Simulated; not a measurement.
# Co2Nb2Sn2, revPBE: a self-consistent calculation at fixed positions

Program: an electronic-structure code (development build), plane waves with its own PAW datasets. The cell is a slab in vacuum. It was generated, and needn't be a real material.

## Input

Lengths are in Å, energies in eV and positions fractional. Keys for the starting density, mixing and convergence are left out.

```yaml
crystal:
  lattice:
    - [4.137322, 0.0, 0.0]
    - [2.041505, -3.602286, 0.0]
    - [0.0, 0.0, 18.314224]
  atoms:
    - { symbol: Co, position: [0.636819, 0.618098, 0.069033] }
    - { symbol: Co, position: [0.952818, 0.962264, 0.262499] }
    - { symbol: Nb, position: [0.286086, 0.287286, 0.163333] }
    - { symbol: Nb, position: [0.623445, 0.621724, 0.354402] }
    - { symbol: Sn, position: [0.29453, 0.299333, 0.021624] }
    - { symbol: Sn, position: [0.626204, 0.630685, 0.211699] }
kpoints:
  mp_grid: { grid: [5, 5, 1], shift: [0.0, 0.5, 0.0] }
magnetization:
  spin_polarized: false
scf:
  occupations: { method: fermi_dirac, width: 0.1075 }
  lower_state_search: "off"
hamiltonian:
  pseudopotentials: { kind: paw }
  xc: revpbe
basis:
  ecutwfc: 420
```

## Result

- Free energy: -31426.3741 eV per cell, -5237.7290 eV per atom (its zero depends on the PAW datasets)
- Energy extrapolated to zero smearing: -31426.1338 eV per cell
- Valence electrons: 88
- k-points at the start of the run: 13
- Spin: not polarised

Electrons near each atom are the smooth valence density's integral over a sphere (radii in Å: Co 1.39, Nb 1.40, Sn 1.40). The spheres may overlap, only waves up to 11 Å⁻¹ are summed, and the values aren't ionic charges.

| Atom | Electrons |
|---|---|
| Co 1 | 16.64 |
| Co 2 | 16.62 |
| Nb 3 | 11.54 |
| Nb 4 | 10.97 |
| Sn 5 | 12.42 |
| Sn 6 | 13.04 |

Long-wave Fourier components of the smooth valence density, as its integral over the cell times exp(-iG·r), in electrons:

| h k l | d, Å | Re | Im |
|---|---|---|---|
| 0 0 1 | 18.314 | 29.7 | -60.0 |
| 0 0 2 | 9.157 | -13.3 | -18.6 |
| 0 0 3 | 6.105 | 10.1 | -0.35 |
| 0 0 4 | 4.579 | 13.3 | -13.0 |
| 0 0 5 | 3.663 | 7.35 | -17.8 |
| 0 1 0 | 3.602 | -13.6 | 8.07 |
| 1 0 0 | 3.599 | -12.5 | 9.78 |
| 1 1 0 | 3.576 | -3.74 | -15.2 |
| 0 1 1 | 3.535 | -1.88 | -2.67 |
| 0 1 -1 | 3.535 | -22.1 | -9.88 |
| 1 0 1 | 3.532 | 0.50 | -2.10 |
| 1 0 -1 | 3.532 | -21.9 | -8.86 |
| 1 1 1 | 3.510 | -23.0 | -7.63 |
| 1 1 -1 | 3.510 | -2.53 | 0.68 |

This state isn't known to be the ground state.
